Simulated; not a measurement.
# PCuTe, PBE: a self-consistent calculation at fixed positions

Program: an electronic-structure code (development build), plane waves with its own PAW datasets. The cell is a known structure type with other elements put in, at an estimated volume. It was generated, and needn't be a real material.

## Input

Lengths are in Å, energies in eV and positions fractional. Keys for the starting density, mixing and convergence are left out.

```yaml
crystal:
  lattice:
    - [2.035695, 3.525926, 0.0]
    - [-2.035695, 3.525926, 0.0]
    - [0.0, 0.0, 6.601674]
  atoms:
    - { symbol: P, position: [0.3333, 0.3334, 0.226] }
    - { symbol: Cu, position: [0.3333, 0.3334, 0.631] }
    - { symbol: Te, position: [0.0, 0.0, 0.0] }
kpoints:
  mp_grid: { grid: [5, 5, 3], shift: [0.0, 0.0, 0.0] }
magnetization:
  spin_polarized: false
scf:
  occupations: { method: fermi_dirac }
  lower_state_search: "off"
hamiltonian:
  pseudopotentials: { kind: paw }
  xc: pbe
basis:
  ecutwfc: 420
```

## Result

- Free energy: -14358.1525 eV per cell, -4786.0508 eV per atom (its zero depends on the PAW datasets)
- Energy extrapolated to zero smearing: -14358.1202 eV per cell
- Valence electrons: 40
- k-points at the start of the run: 24
- Spin: not polarised

Electrons near each atom are the smooth valence density's integral over a sphere (radii in Å: P 1.39, Cu 1.40, Te 1.40). The spheres may overlap, only waves up to 11 Å⁻¹ are summed, and the values aren't ionic charges.

| Atom | Electrons |
|---|---|
| P 1 | 4.09 |
| Cu 2 | 17.93 |
| Te 3 | 13.89 |

Long-wave Fourier components of the smooth valence density, as its integral over the cell times exp(-iG·r), in electrons:

| h k l | d, Å | Re | Im |
|---|---|---|---|
| 0 0 1 | 6.602 | 2.43 | 9.11 |
| 0 1 0 | 3.526 | 1.65 | -15.4 |
| 1 0 0 | 3.526 | 1.66 | -15.4 |
| 1 1 0 | 3.526 | 1.66 | 15.4 |
| 0 0 2 | 3.301 | 7.03 | -15.7 |
| 0 1 1 | 3.110 | 22.3 | 3.93 |
| 0 1 -1 | 3.110 | 6.68 | 13.0 |
| 1 0 1 | 3.110 | 22.3 | 3.94 |
| 1 0 -1 | 3.110 | 6.67 | 13.0 |
| 1 1 1 | 3.110 | 6.67 | -13.0 |
| 1 1 -1 | 3.110 | 22.3 | -3.94 |
| 0 1 2 | 2.410 | -3.07 | 8.15 |
| 0 1 -2 | 2.410 | 19.9 | -5.10 |
| 1 0 2 | 2.410 | -3.07 | 8.14 |

This state isn't known to be the ground state.
